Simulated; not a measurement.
# Rb2V2Br6, PBE: a self-consistent calculation at fixed positions

Program: an electronic-structure code (development build), plane waves with its own PAW datasets. The cell is a crystal's, with a point defect. It was generated, and needn't be a real material.

## Input

Lengths are in Å, energies in eV and positions fractional. Keys for the starting density, mixing and convergence are left out.

```yaml
crystal:
  lattice:
    - [7.504356, -0.093967, -0.048987]
    - [-3.833556, 6.450305, 0.203202]
    - [-0.041528, 0.174933, 6.266688]
  atoms:
    - { symbol: Rb, position: [0.02378, 0.022877, 0.012297] }
    - { symbol: V, position: [0.999674, 0.001174, 0.489615] }
    - { symbol: Rb, position: [0.318454, 0.674918, 0.762251] }
    - { symbol: V, position: [0.684719, 0.354394, 0.23986] }
    - { symbol: Br, position: [0.194998, 0.342875, 0.242089] }
    - { symbol: Br, position: [0.836528, 0.17716, 0.757061] }
    - { symbol: Br, position: [0.682285, 0.841868, 0.26841] }
    - { symbol: Br, position: [0.813653, 0.661173, 0.763012] }
    - { symbol: Br, position: [0.167227, 0.807449, 0.241032] }
    - { symbol: Br, position: [0.33354, 0.161432, 0.745981] }
kpoints:
  mp_grid: { grid: [3, 3, 3], shift: [0.0, 0.0, 0.5] }
magnetization:
  spin_polarized: false
scf:
  occupations: { method: fermi_dirac }
  lower_state_search: "off"
hamiltonian:
  pseudopotentials: { kind: paw }
  xc: pbe
basis:
  ecutwfc: 420
```

## Result

- Free energy: -29058.5583 eV per cell, -2905.8558 eV per atom (its zero depends on the PAW datasets)
- Energy extrapolated to zero smearing: -29058.1090 eV per cell
- Valence electrons: 86
- k-points at the start of the run: 14
- Spin: not polarised

Electrons near each atom are the smooth valence density's integral over a sphere (radii in Å: Rb 1.40, V 1.40, Br 1.40). The spheres may overlap, only waves up to 11 Å⁻¹ are summed, and the values aren't ionic charges.

| Atom | Electrons |
|---|---|
| Rb 1 | 7.96 |
| V 2 | 11.79 |
| Rb 3 | 7.44 |
| V 4 | 11.35 |
| Br 5 | 6.16 |
| Br 6 | 6.10 |
| Br 7 | 6.15 |
| Br 8 | 6.09 |
| Br 9 | 6.09 |
| Br 10 | 6.15 |

Long-wave Fourier components of the smooth valence density, as the integral over the cell of the density times exp(-iG·r), in electrons:

| h k l | d, Å | Re | Im |
|---|---|---|---|
| 1 -1 0 | 6.542 | 14.8 | -4.09 |
| 1 0 0 | 6.402 | 16.1 | 2.79 |
| 0 1 0 | 6.394 | 13.1 | -3.40 |
| 0 0 1 | 6.259 | -2.35 | -5.25 |
| 1 -1 -1 | 4.613 | 0.45 | -0.88 |
| 0 1 1 | 4.603 | -9.88 | 1.71 |
| 1 0 1 | 4.515 | 2.29 | -0.83 |
| 1 0 -1 | 4.437 | -9.78 | -1.32 |
| 1 -1 1 | 4.437 | -10.2 | -0.83 |
| 0 1 -1 | 4.354 | -0.45 | -3.80 |
| 2 -1 0 | 3.751 | 21.0 | 0.63 |
| 1 -2 0 | 3.746 | 21.4 | 4.02 |
| 1 1 0 | 3.668 | 20.8 | -2.55 |
| 1 -2 -1 | 3.295 | -7.13 | 5.90 |

This state isn't known to be the ground state.
